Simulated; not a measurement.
# O2N4H8C2, a composed functional: a self-consistent calculation at fixed positions

Program: an electronic-structure code (development build), plane waves with its own PAW datasets. The cell matches entry 1566517 of the Crystallography Open Database, at 1.040 times its volume per atom.

## Input

Lengths are in Å, energies in eV and positions fractional. Keys for the starting density, mixing and convergence are left out.

```yaml
crystal:
  lattice:
    - [5.65184376, 0.0, 0.0]
    - [0.0, 5.65184376, 0.0]
    - [0.0, 0.0, 4.74803511]
  atoms:
    - { symbol: O, position: [0.0, 0.5, 0.59624] }
    - { symbol: O, position: [0.5, 0.0, 0.40376] }
    - { symbol: "N", position: [0.14477, 0.64477, 0.17851] }
    - { symbol: "N", position: [0.64477, 0.85523, 0.82149] }
    - { symbol: "N", position: [0.85523, 0.35523, 0.17851] }
    - { symbol: "N", position: [0.35523, 0.14477, 0.82149] }
    - { symbol: H, position: [0.2549, 0.7549, 0.2851] }
    - { symbol: H, position: [0.7549, 0.7451, 0.7149] }
    - { symbol: H, position: [0.7451, 0.2451, 0.2851] }
    - { symbol: H, position: [0.2451, 0.2549, 0.7149] }
    - { symbol: H, position: [0.1425, 0.6425, 0.9648] }
    - { symbol: H, position: [0.6425, 0.8575, 0.0352] }
    - { symbol: H, position: [0.8575, 0.3575, 0.9648] }
    - { symbol: H, position: [0.3575, 0.1425, 0.0352] }
    - { symbol: C, position: [0.0, 0.5, 0.32824] }
    - { symbol: C, position: [0.5, 0.0, 0.67176] }
kpoints:
  mp_grid: { grid: [3, 3, 4], shift: [0.5, 0.5, 0.0] }
magnetization:
  spin_polarized: false
scf:
  occupations: { method: cold, width: 0.0226 }
  lower_state_search: "off"
hamiltonian:
  pseudopotentials: { kind: paw }
  xc:
    exchange: { pbe: { weight: 1.0, kappa: 0.743, mu: 0.2364 } }
    correlation: pbe
basis:
  ecutwfc: 420
```

## Result

- Free energy: -3309.6362 eV per cell, -206.8523 eV per atom (its zero depends on the PAW datasets)
- Energy extrapolated to zero smearing: -3309.6362 eV per cell
- Valence electrons: 48
- k-points at the start of the run: 9
- Spin: not polarised

Electrons near each atom are the smooth valence density's integral over a sphere (radii in Å: O 0.95, N 1.02, H 0.66, C 1.06). The spheres may overlap, only waves up to 11 Å⁻¹ are summed, and the values aren't ionic charges.

| Atom | Electrons |
|---|---|
| O 1 | 5.95 |
| O 2 | 5.95 |
| N 3 | 5.61 |
| N 4 | 5.61 |
| N 5 | 5.61 |
| N 6 | 5.61 |
| H 7 | 0.94 |
| H 8 | 0.94 |
| H 9 | 0.94 |
| H 10 | 0.94 |
| H 11 | 0.95 |
| H 12 | 0.95 |
| H 13 | 0.95 |
| H 14 | 0.95 |
| C 15 | 5.48 |
| C 16 | 5.48 |

Long-wave Fourier components of the smooth valence density, as its integral over the cell times exp(-iG·r), in electrons:

| h k l | d, Å | Re | Im |
|---|---|---|---|
| 0 0 1 | 4.748 | -1.86 | 0.00 |
| 1 1 0 | 3.997 | -22.7 | 0.00 |
| 1 -1 0 | 3.997 | -22.7 | 0.00 |
| 0 1 1 | 3.635 | 0.00 | 6.97 |
| 0 1 -1 | 3.635 | 0.00 | -6.97 |
| 1 0 1 | 3.635 | 0.00 | -6.97 |
| 1 0 -1 | 3.635 | 0.00 | 6.97 |
| 1 1 1 | 3.058 | 6.39 | -9.78 |
| 1 1 -1 | 3.058 | 6.39 | 9.78 |
| 1 -1 1 | 3.058 | 6.39 | 9.78 |
| 1 -1 -1 | 3.058 | 6.39 | -9.78 |
| 0 2 0 | 2.826 | 6.78 | 0.00 |
| 2 0 0 | 2.826 | 6.78 | 0.00 |
| 1 2 0 | 2.528 | -10.5 | 0.00 |

This state isn't known to be the ground state.
